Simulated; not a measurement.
# CrO2H, HSE06: a self-consistent calculation at fixed positions

Program: an electronic-structure code (development build), plane waves with its own PAW datasets. The cell is strained, with displaced atoms. It was generated, and needn't be a real material.

## Input

Lengths are in Å, energies in eV and positions fractional. Keys for the starting density, mixing and convergence are left out.

```yaml
crystal:
  lattice:
    - [2.986707, 0.081982, -0.007233]
    - [-1.422355, 2.564684, 0.043111]
    - [-0.05822, -1.668466, 4.538944]
  atoms:
    - { symbol: Cr, position: [0.981887, 0.996868, 0.987448], spin: 3.0 }
    - { symbol: O, position: [0.614852, 0.202946, 0.794808], spin: 0.0 }
    - { symbol: O, position: [0.414416, 0.783236, 0.234675], spin: 0.0 }
    - { symbol: H, position: [0.523474, 0.987439, 0.47179], spin: 0.0 }
kpoints:
  mp_grid: { grid: [4, 4, 2], shift: [0, 0, 0] }
magnetization:
  spin_polarized: true
scf:
  occupations: { method: fermi_dirac }
hamiltonian:
  pseudopotentials: { kind: paw }
  xc: hse06
basis:
  ecutwfc: 420
```

## Result

The hybrid ran on the mesh above. Its free energy and density were then corrected to a 7×7×4 mesh, by adding the change that a PBE run showed between the two meshes.

- Free energy: -4529.1616 eV per cell, -1132.2904 eV per atom (its zero depends on the PAW datasets)
- Valence electrons: 27
- k-points at the start of the run: 20
- Spin: collinear
- Total spin moment of the cell: about 3.0 μB

Electrons near each atom are the smooth valence density's integral over a sphere (radii in Å: Cr 1.40, O 0.95, H 0.66). The spheres may overlap, only waves up to 11 Å⁻¹ are summed, and the values aren't ionic charges. The spin moments are the program's own, from other spheres that don't overlap.

| Atom | Electrons | Spin moment, μB |
|---|---|---|
| Cr 1 | 14.09 | 2.33 |
| O 2 | 5.85 | 0.01 |
| O 3 | 5.86 | 0.00 |
| H 4 | 0.81 | 0.01 |

Long-wave Fourier components of the smooth valence density, as the integral over the cell of the density times exp(-iG·r), in electrons:

| h k l | d, Å | Re | Im |
|---|---|---|---|
| 0 0 1 | 4.564 | 12.6 | 0.57 |
| 1 0 0 | 2.608 | 1.35 | 1.65 |
| 0 1 -1 | 2.542 | 0.66 | -1.45 |
| 1 -1 0 | 2.496 | 1.68 | 1.66 |
| 1 0 -1 | 2.464 | 11.7 | 0.18 |
| 0 1 0 | 2.457 | 10.4 | 0.26 |
| 1 -1 1 | 2.357 | 11.5 | 0.48 |
| 0 0 2 | 2.282 | 1.20 | 2.55 |
| 1 0 1 | 2.107 | 2.50 | 2.27 |
| 1 -1 -1 | 2.054 | 2.27 | 0.19 |
| 0 1 -2 | 2.042 | 3.42 | -1.87 |
| 0 1 1 | 1.915 | 11.7 | 0.25 |
| 1 0 -2 | 1.895 | 11.5 | 0.37 |
| 1 -1 2 | 1.840 | 10.4 | -0.18 |

This state isn't known to be the ground state. The atoms' spin moments are those before the correction to the finer mesh. A hybrid can settle in a wrong state on a partly filled d or f shell, so these values are doubtful.
